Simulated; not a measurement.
# FeMn3Cd4, r2SCAN: a self-consistent calculation at fixed positions

Program: an electronic-structure code (development build), plane waves with its own PAW datasets. The cell is a crystal's, with a point defect. It was generated, and needn't be a real material.

## Input

Lengths are in Å, energies in eV and positions fractional. Keys for the starting density, mixing and convergence are left out.

```yaml
crystal:
  lattice:
    - [3.382541, 0.030506, -3.202399]
    - [-0.009316, 6.60368, -0.070327]
    - [3.335506, -0.039821, 3.155364]
  atoms:
    - { symbol: Fe, position: [0.032584, 0.273935, 0.494288] }
    - { symbol: Mn, position: [0.044313, 0.764144, 0.473387] }
    - { symbol: Mn, position: [0.524032, 0.280373, 0.971531] }
    - { symbol: Mn, position: [0.49163, 0.743109, 0.959674] }
    - { symbol: Cd, position: [0.05677, 0.023773, 0.978585] }
    - { symbol: Cd, position: [0.968819, 0.528094, 0.972543] }
    - { symbol: Cd, position: [0.486503, 0.01645, 0.520015] }
    - { symbol: Cd, position: [0.532579, 0.524797, 0.447367] }
kpoints:
  mp_grid: { grid: [4, 3, 4], shift: [0.5, 0.5, 0.5] }
magnetization:
  spin_polarized: false
scf:
  occupations: { method: fermi_dirac }
  lower_state_search: "off"
hamiltonian:
  pseudopotentials: { kind: paw }
  xc: r2scan
basis:
  ecutwfc: 500
```

## Result

- Free energy: -49259.6930 eV per cell, -6157.4616 eV per atom (its zero depends on the PAW datasets)
- Energy extrapolated to zero smearing: -49259.3297 eV per cell
- Valence electrons: 141
- k-points at the start of the run: 24
- Spin: not polarised

Electrons near each atom are the smooth valence density's integral over a sphere (radii in Å: Fe 1.40, Mn 1.40, Cd 1.40). The spheres may overlap, only waves up to 11 Å⁻¹ are summed, and the values aren't ionic charges.

| Atom | Electrons |
|---|---|
| Fe 1 | 15.26 |
| Mn 2 | 14.16 |
| Mn 3 | 14.16 |
| Mn 4 | 14.23 |
| Cd 5 | 18.85 |
| Cd 6 | 18.94 |
| Cd 7 | 18.88 |
| Cd 8 | 18.93 |

Long-wave Fourier components of the smooth valence density, as its integral over the cell times exp(-iG·r), in electrons:

| h k l | d, Å | Re | Im |
|---|---|---|---|
| 0 1 0 | 6.603 | -4.02 | 0.74 |
| 1 0 0 | 4.651 | -0.52 | -5.67 |
| 0 0 1 | 4.584 | -0.85 | 4.61 |
| 1 1 0 | 3.827 | 1.99 | -14.7 |
| 0 1 -1 | 3.797 | -3.90 | -4.80 |
| 1 -1 0 | 3.778 | -0.19 | -11.1 |
| 0 1 1 | 3.735 | -1.03 | 6.49 |
| 1 0 1 | 3.359 | 11.7 | 2.88 |
| 0 2 0 | 3.301 | 11.3 | -7.85 |
| 1 0 -1 | 3.178 | 10.2 | 2.62 |
| 1 -1 1 | 2.997 | 2.02 | -12.1 |
| 1 1 1 | 2.990 | 5.99 | -7.83 |
| 1 1 -1 | 2.888 | 3.07 | 4.33 |
| 1 -1 -1 | 2.840 | 3.38 | 0.05 |

This state isn't known to be the ground state.
